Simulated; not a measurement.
# As2Li6, PBE: a self-consistent calculation at fixed positions

Program: an electronic-structure code (development build), plane waves with its own PAW datasets. The cell is a slab in vacuum. It was generated, and needn't be a real material.

## Input

Lengths are in Å, energies in eV and positions fractional. Keys for the starting density, mixing and convergence are left out.

```yaml
crystal:
  lattice:
    - [4.559593, 0.0, 0.0]
    - [2.33254, 3.841081, 0.0]
    - [0.0, 0.0, 18.638293]
  atoms:
    - { symbol: As, position: [0.264512, 0.373033, 0.32776] }
    - { symbol: As, position: [0.616185, 0.711117, 0.115165] }
    - { symbol: Li, position: [0.94306, 0.015812, 0.321585] }
    - { symbol: Li, position: [0.009663, 0.007646, 0.107055] }
    - { symbol: Li, position: [0.350465, 0.343011, 0.043714] }
    - { symbol: Li, position: [0.59483, 0.689839, 0.260336] }
    - { symbol: Li, position: [0.277401, 0.353736, 0.173771] }
    - { symbol: Li, position: [0.546781, 0.723313, 0.387653] }
kpoints:
  mp_grid: { grid: [5, 5, 1], shift: [0.5, 0.0, 0.0] }
magnetization:
  spin_polarized: false
scf:
  occupations: { method: fermi_dirac }
  lower_state_search: "off"
hamiltonian:
  pseudopotentials: { kind: paw }
  xc: pbe
basis:
  ecutwfc: 420
```

## Result

- Free energy: -10944.7765 eV per cell, -1368.0971 eV per atom (its zero depends on the PAW datasets)
- Energy extrapolated to zero smearing: -10944.7763 eV per cell
- Valence electrons: 48
- k-points at the start of the run: 13
- Spin: not polarised

Electrons near each atom are the smooth valence density's integral over a sphere (radii in Å: As 1.40, Li 1.40). The spheres may overlap, only waves up to 11 Å⁻¹ are summed, and the values aren't ionic charges.

| Atom | Electrons |
|---|---|
| As 1 | 14.04 |
| As 2 | 14.06 |
| Li 3 | 2.78 |
| Li 4 | 2.81 |
| Li 5 | 2.47 |
| Li 6 | 2.63 |
| Li 7 | 2.64 |
| Li 8 | 2.53 |

Long-wave Fourier components of the smooth valence density, as its integral over the cell times exp(-iG·r), in electrons:

| h k l | d, Å | Re | Im |
|---|---|---|---|
| 0 0 1 | 18.638 | 6.93 | -35.7 |
| 0 0 2 | 9.319 | -9.01 | -3.54 |
| 0 0 3 | 6.213 | 8.31 | -12.9 |
| 0 0 4 | 4.660 | -19.4 | -18.0 |
| 1 1 0 | 3.945 | -12.0 | -1.79 |
| 1 0 0 | 3.897 | -11.1 | -5.24 |
| 1 1 1 | 3.859 | -0.98 | 1.05 |
| 1 1 -1 | 3.859 | -0.80 | -17.6 |
| 0 1 0 | 3.841 | -10.3 | 3.29 |
| 1 0 1 | 3.815 | -10.3 | 15.2 |
| 1 0 -1 | 3.815 | 0.28 | 0.57 |
| 0 1 1 | 3.762 | 2.26 | 16.7 |
| 0 1 -1 | 3.762 | -0.07 | 0.14 |
| 0 0 5 | 3.728 | -18.3 | 14.2 |

This state isn't known to be the ground state.
